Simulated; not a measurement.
# Re2Co3S2, PBE: a self-consistent calculation at fixed positions

Program: an electronic-structure code (development build), plane waves with its own PAW datasets. The cell is a known structure type with other elements put in, then strained and with its atoms displaced. It was generated, and needn't be a real material.

## Input

Lengths are in Å, energies in eV and positions fractional. Keys for the starting density, mixing and convergence are left out.

```yaml
crystal:
  lattice:
    - [-0.003877, -2.84945, 4.164024]
    - [2.444894, -1.533986, -4.179799]
    - [2.760773, 1.531146, 4.172941]
  atoms:
    - { symbol: Re, position: [0.001392, 0.0038, 0.005811] }
    - { symbol: Co, position: [0.002858, 0.508818, 0.516072] }
    - { symbol: Co, position: [0.485748, 0.006995, 0.510269] }
    - { symbol: Co, position: [0.005066, 0.001774, 0.510033] }
    - { symbol: S, position: [0.726673, 0.286283, 0.83214] }
    - { symbol: S, position: [0.274921, 0.729221, 0.168919] }
    - { symbol: Re, position: [0.508041, 0.506044, 0.496388] }
kpoints:
  mp_grid: { grid: [5, 4, 4], shift: [0.0, 0.5, 0.0] }
magnetization:
  spin_polarized: false
scf:
  occupations: { method: fermi_dirac }
  lower_state_search: "off"
hamiltonian:
  pseudopotentials: { kind: paw }
  xc: pbe
basis:
  ecutwfc: 420
```

## Result

- Free energy: -38913.6302 eV per cell, -5559.0900 eV per atom (its zero depends on the PAW datasets)
- Energy extrapolated to zero smearing: -38913.4351 eV per cell
- Valence electrons: 93
- k-points at the start of the run: 40
- Spin: not polarised

Electrons near each atom are the smooth valence density's integral over a sphere (radii in Å: Re 1.40, Co 1.39, S 1.32). The spheres may overlap, only waves up to 11 Å⁻¹ are summed, and the values aren't ionic charges.

| Atom | Electrons |
|---|---|
| Re 1 | 13.36 |
| Co 2 | 17.88 |
| Co 3 | 17.84 |
| Co 4 | 17.88 |
| S 5 | 5.97 |
| S 6 | 5.90 |
| Re 7 | 13.50 |

Long-wave Fourier components of the smooth valence density, as its integral over the cell times exp(-iG·r), in electrons:

| h k l | d, Å | Re | Im |
|---|---|---|---|
| 0 0 1 | 4.314 | -39.7 | 2.68 |
| 1 -1 1 | 4.172 | 13.0 | 0.89 |
| 0 1 0 | 4.142 | 13.0 | 0.22 |
| 1 0 0 | 4.109 | 13.3 | -1.55 |
| 1 -1 0 | 3.625 | -0.43 | -2.89 |
| 0 1 -1 | 3.623 | -0.57 | -0.55 |
| 1 0 1 | 3.617 | -0.36 | 2.64 |
| 1 -1 2 | 2.615 | 5.19 | 0.13 |
| 0 1 1 | 2.600 | 5.04 | -0.35 |
| 1 0 -1 | 2.587 | 4.95 | 0.11 |
| 1 -2 1 | 2.540 | 5.36 | 2.89 |
| 2 -1 1 | 2.522 | 5.48 | -1.77 |
| 1 1 0 | 2.509 | 5.20 | -1.16 |
| 1 0 2 | 2.230 | 8.03 | -3.91 |

This state isn't known to be the ground state.
